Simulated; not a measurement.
# P6Sr2, PBE: a self-consistent calculation at fixed positions

Program: an electronic-structure code (development build), plane waves with its own PAW datasets. The cell is strained, with displaced atoms. It was generated, and needn't be a real material.

## Input

Lengths are in Å, energies in eV and positions fractional. Keys for the starting density, mixing and convergence are left out.

```yaml
crystal:
  lattice:
    - [4.502624, 3.580012, -0.05137]
    - [4.394196, -3.443152, 0.122623]
    - [2.149515, 0.158311, -5.135788]
  atoms:
    - { symbol: P, position: [0.003008, 0.010461, 0.689851] }
    - { symbol: P, position: [0.996123, 0.004257, 0.324067] }
    - { symbol: Sr, position: [0.317997, 0.375969, 0.831536] }
    - { symbol: Sr, position: [0.629508, 0.654518, 0.174278] }
    - { symbol: P, position: [0.386082, 0.902176, 0.648233] }
    - { symbol: P, position: [0.090971, 0.645849, 0.323475] }
    - { symbol: P, position: [0.598608, 0.124145, 0.291188] }
    - { symbol: P, position: [0.895244, 0.395503, 0.664912] }
kpoints:
  mp_grid: { grid: [4, 4, 4], shift: [0.5, 0.5, 0.5] }
magnetization:
  spin_polarized: false
scf:
  occupations: { method: fermi_dirac, width: 0.0535 }
  lower_state_search: "off"
hamiltonian:
  pseudopotentials: { kind: paw }
  xc: pbe
basis:
  ecutwfc: 420
```

## Result

- Free energy: -11626.0251 eV per cell, -1453.2531 eV per atom (its zero depends on the PAW datasets)
- Energy extrapolated to zero smearing: -11626.0231 eV per cell
- Valence electrons: 50
- k-points at the start of the run: 32
- Spin: not polarised

Electrons near each atom are the smooth valence density's integral over a sphere (radii in Å: P 1.39, Sr 1.40). The spheres may overlap, only waves up to 11 Å⁻¹ are summed, and the values aren't ionic charges.

| Atom | Electrons |
|---|---|
| P 1 | 5.25 |
| P 2 | 5.25 |
| Sr 3 | 8.13 |
| Sr 4 | 8.15 |
| P 5 | 4.92 |
| P 6 | 5.12 |
| P 7 | 4.75 |
| P 8 | 4.94 |

Long-wave Fourier components of the smooth valence density, as its integral over the cell times exp(-iG·r), in electrons:

| h k l | d, Å | Re | Im |
|---|---|---|---|
| 1 0 0 | 5.365 | -0.82 | -1.37 |
| 0 1 0 | 5.314 | -1.90 | 0.81 |
| 0 0 1 | 5.148 | -2.35 | -0.72 |
| 1 0 1 | 4.389 | 3.63 | 1.92 |
| 0 1 1 | 4.151 | 2.85 | -1.45 |
| 1 1 0 | 4.117 | 0.15 | -0.37 |
| 1 1 1 | 4.047 | -3.22 | 0.15 |
| 1 -1 0 | 3.507 | 5.77 | 1.58 |
| 0 1 -1 | 3.366 | -12.4 | 0.72 |
| 1 0 -1 | 3.279 | -12.1 | -1.78 |
| 1 -1 1 | 2.967 | 4.42 | 1.47 |
| 1 -1 -1 | 2.834 | 6.79 | 1.44 |
| 1 1 -1 | 2.748 | -0.41 | 1.38 |
| 2 1 1 | 2.736 | 4.51 | 0.92 |

This state isn't known to be the ground state.
